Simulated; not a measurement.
# Ge5AuIn3, a composed functional: a self-consistent calculation at fixed positions

Program: an electronic-structure code (development build), plane waves with its own PAW datasets. The cell is disordered. It was generated, and needn't be a real material.

## Input

Lengths are in Å, energies in eV and positions fractional. Keys for the starting density, mixing and convergence are left out.

```yaml
crystal:
  lattice:
    - [5.879662, 0.288932, 0.449484]
    - [0.768923, 5.556766, 0.64814]
    - [-1.188284, -0.467174, 5.800726]
  atoms:
    - { symbol: Ge, position: [0.204407, 0.310787, 0.874085] }
    - { symbol: Ge, position: [0.335055, 0.562405, 0.550937] }
    - { symbol: Ge, position: [0.068891, 0.90645, 0.751434] }
    - { symbol: Au, position: [0.802031, 0.563469, 0.627525] }
    - { symbol: In, position: [0.401274, 0.854638, 0.147868] }
    - { symbol: In, position: [0.58335, 0.073406, 0.664813] }
    - { symbol: In, position: [0.574185, 0.3152, 0.215919] }
    - { symbol: Ge, position: [0.898944, 0.87506, 0.301125] }
    - { symbol: Ge, position: [0.029657, 0.394989, 0.260766] }
kpoints:
  mp_grid: { grid: [3, 3, 3], shift: [0.0, 0.0, 0.0] }
magnetization:
  spin_polarized: false
scf:
  occupations: { method: fermi_dirac }
  lower_state_search: "off"
hamiltonian:
  pseudopotentials: { kind: paw }
  xc: { exchange: r2scan, correlation: pbesol }
basis:
  ecutwfc: 500
```

## Result

- Free energy: -51577.4787 eV per cell, -5730.8310 eV per atom (its zero depends on the PAW datasets)
- Energy extrapolated to zero smearing: -51577.4165 eV per cell
- Valence electrons: 128
- k-points at the start of the run: 14
- Spin: not polarised

Electrons near each atom are the smooth valence density's integral over a sphere (radii in Å: Ge 1.40, Au 1.40, In 1.40). The spheres may overlap, only waves up to 11 Å⁻¹ are summed, and the values aren't ionic charges.

| Atom | Electrons |
|---|---|
| Ge 1 | 12.99 |
| Ge 2 | 12.97 |
| Ge 3 | 12.89 |
| Au 4 | 17.90 |
| In 5 | 11.41 |
| In 6 | 11.41 |
| In 7 | 11.52 |
| Ge 8 | 12.82 |
| Ge 9 | 12.87 |

Long-wave Fourier components of the smooth valence density, as its integral over the cell times exp(-iG·r), in electrons:

| h k l | d, Å | Re | Im |
|---|---|---|---|
| 0 0 1 | 5.887 | -15.9 | 2.85 |
| 1 0 0 | 5.742 | 7.90 | -3.04 |
| 0 1 0 | 5.538 | -9.86 | 1.46 |
| 1 1 0 | 4.443 | -7.61 | 9.32 |
| 1 0 -1 | 4.414 | -6.85 | -17.2 |
| 0 1 1 | 4.102 | 10.3 | -11.4 |
| 0 1 -1 | 3.969 | 14.9 | -13.4 |
| 1 0 1 | 3.862 | 4.26 | -12.6 |
| 1 1 -1 | 3.684 | -5.64 | -5.65 |
| 1 -1 0 | 3.647 | 2.40 | -4.77 |
| 1 1 1 | 3.423 | -5.05 | -11.7 |
| 1 -1 -1 | 3.259 | -9.37 | -6.06 |
| 1 -1 1 | 2.963 | 9.47 | 11.1 |
| 0 0 2 | 2.943 | -31.9 | -17.2 |

This state isn't known to be the ground state.
